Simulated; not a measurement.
# VRb3O4, PBEsol: a self-consistent calculation at fixed positions

Program: an electronic-structure code (development build), plane waves with its own PAW datasets. The cell is a known structure type with other elements put in, at an estimated volume. It was generated, and needn't be a real material.

## Input

Lengths are in Å, energies in eV and positions fractional. Keys for the starting density, mixing and convergence are left out.

```yaml
crystal:
  lattice:
    - [-3.10679356, 3.10679356, 4.24892086]
    - [3.10679356, -3.10679356, 4.24892086]
    - [3.10679356, 3.10679356, -4.24892086]
  atoms:
    - { symbol: V, position: [0.0, 0.0, 0.0] }
    - { symbol: Rb, position: [0.75, 0.25, 0.5] }
    - { symbol: Rb, position: [0.25, 0.75, 0.5] }
    - { symbol: O, position: [0.2653, 0.2653, 0.3406] }
    - { symbol: O, position: [0.7347, 0.0753, 0.0] }
    - { symbol: O, position: [0.9247, 0.9247, 0.6594] }
    - { symbol: O, position: [0.0753, 0.7347, 0.0] }
    - { symbol: Rb, position: [0.5, 0.5, 0.0] }
kpoints:
  mp_grid: { grid: [4, 4, 4], shift: [0.0, 0.0, 0.0] }
magnetization:
  spin_polarized: false
scf:
  occupations: { method: tetrahedron }
  lower_state_search: "off"
hamiltonian:
  pseudopotentials: { kind: paw }
  xc: pbesol
basis:
  ecutwfc: 420
```

## Result

- Free energy: -14786.0203 eV per cell, -1848.2525 eV per atom (its zero depends on the PAW datasets)
- Valence electrons: 64
- k-points at the start of the run: 13
- Spin: not polarised

Electrons near each atom are the smooth valence density's integral over a sphere (radii in Å: V 1.40, Rb 1.40, O 0.95). The spheres may overlap, only waves up to 11 Å⁻¹ are summed, and the values aren't ionic charges.

| Atom | Electrons |
|---|---|
| V 1 | 15.06 |
| Rb 2 | 7.53 |
| Rb 3 | 7.53 |
| O 4 | 5.70 |
| O 5 | 5.70 |
| O 6 | 5.70 |
| O 7 | 5.70 |
| Rb 8 | 7.44 |

Long-wave Fourier components of the smooth valence density, as the integral over the cell of the density times exp(-iG·r), in electrons:

| h k l | d, Å | Re | Im |
|---|---|---|---|
| 0 1 0 | 5.016 | 13.0 | 0.00 |
| 0 1 -1 | 5.016 | 13.0 | 0.00 |
| 1 0 0 | 5.016 | 13.0 | 0.00 |
| 1 0 -1 | 5.016 | 13.0 | 0.00 |
| 0 0 1 | 4.394 | 8.91 | 0.00 |
| 1 -1 0 | 4.394 | 8.91 | 0.00 |
| 1 1 -1 | 4.249 | 11.8 | 0.00 |
| 1 -1 1 | 3.107 | 11.4 | 0.00 |
| 1 -1 -1 | 3.107 | 11.4 | 0.00 |
| 0 2 -1 | 3.054 | 22.7 | -13.2 |
| 1 1 0 | 3.054 | 22.7 | 13.2 |
| 1 1 -2 | 3.054 | 22.7 | 13.2 |
| 2 0 -1 | 3.054 | 22.7 | -13.2 |
| 0 1 1 | 2.641 | 0.38 | 6.87 |

This state isn't known to be the ground state.
